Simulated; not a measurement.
# SbCuHf, a composed functional: a self-consistent calculation at fixed positions

Program: an electronic-structure code (development build), plane waves with its own PAW datasets. The cell is a known structure type with other elements put in, at an estimated volume. It was generated, and needn't be a real material.

## Input

Lengths are in Å, energies in eV and positions fractional. Keys for the starting density, mixing and convergence are left out.

```yaml
crystal:
  lattice:
    - [2.004352, 3.471638, 0.0]
    - [-2.004352, 3.471638, 0.0]
    - [0.0, 0.0, 6.50003]
  atoms:
    - { symbol: Sb, position: [0.3333, 0.3334, 0.226] }
    - { symbol: Cu, position: [0.3333, 0.3334, 0.631] }
    - { symbol: Hf, position: [0.0, 0.0, 0.0] }
kpoints:
  mp_grid: { grid: [5, 5, 3], shift: [0.0, 0.0, 0.0] }
magnetization:
  spin_polarized: false
scf:
  occupations: { method: fermi_dirac }
  lower_state_search: "off"
hamiltonian:
  pseudopotentials: { kind: paw }
  xc: { exchange: r2scan, correlation: pbe }
basis:
  ecutwfc: 500
```

## Result

- Free energy: -28857.9901 eV per cell, -9619.3300 eV per atom (its zero depends on the PAW datasets)
- Energy extrapolated to zero smearing: -28857.9730 eV per cell
- Valence electrons: 60
- k-points at the start of the run: 24
- Spin: not polarised

Electrons near each atom are the smooth valence density's integral over a sphere (radii in Å: Sb 1.40, Cu 1.40, Hf 1.40). The spheres may overlap, only waves up to 11 Å⁻¹ are summed, and the values aren't ionic charges.

| Atom | Electrons |
|---|---|
| Sb 1 | 13.39 |
| Cu 2 | 18.06 |
| Hf 3 | 23.78 |

Long-wave Fourier components of the smooth valence density, as its integral over the cell times exp(-iG·r), in electrons:

| h k l | d, Å | Re | Im |
|---|---|---|---|
| 0 0 1 | 6.500 | 13.2 | 0.00 |
| 0 1 0 | 3.472 | 6.07 | -22.0 |
| 1 1 0 | 3.472 | 6.08 | 22.0 |
| 1 0 0 | 3.472 | 6.08 | -22.0 |
| 0 0 2 | 3.250 | 7.93 | -18.0 |
| 0 1 1 | 3.062 | 23.4 | 6.39 |
| 0 1 -1 | 3.062 | 20.2 | 8.40 |
| 1 1 1 | 3.062 | 20.2 | -8.40 |
| 1 1 -1 | 3.062 | 23.4 | -6.40 |
| 1 0 1 | 3.062 | 23.4 | 6.40 |
| 1 0 -1 | 3.062 | 20.2 | 8.40 |
| 0 1 2 | 2.373 | 5.48 | 14.1 |
| 0 1 -2 | 2.373 | 31.4 | -0.81 |
| 1 1 2 | 2.373 | 31.4 | 0.80 |

This state isn't known to be the ground state.
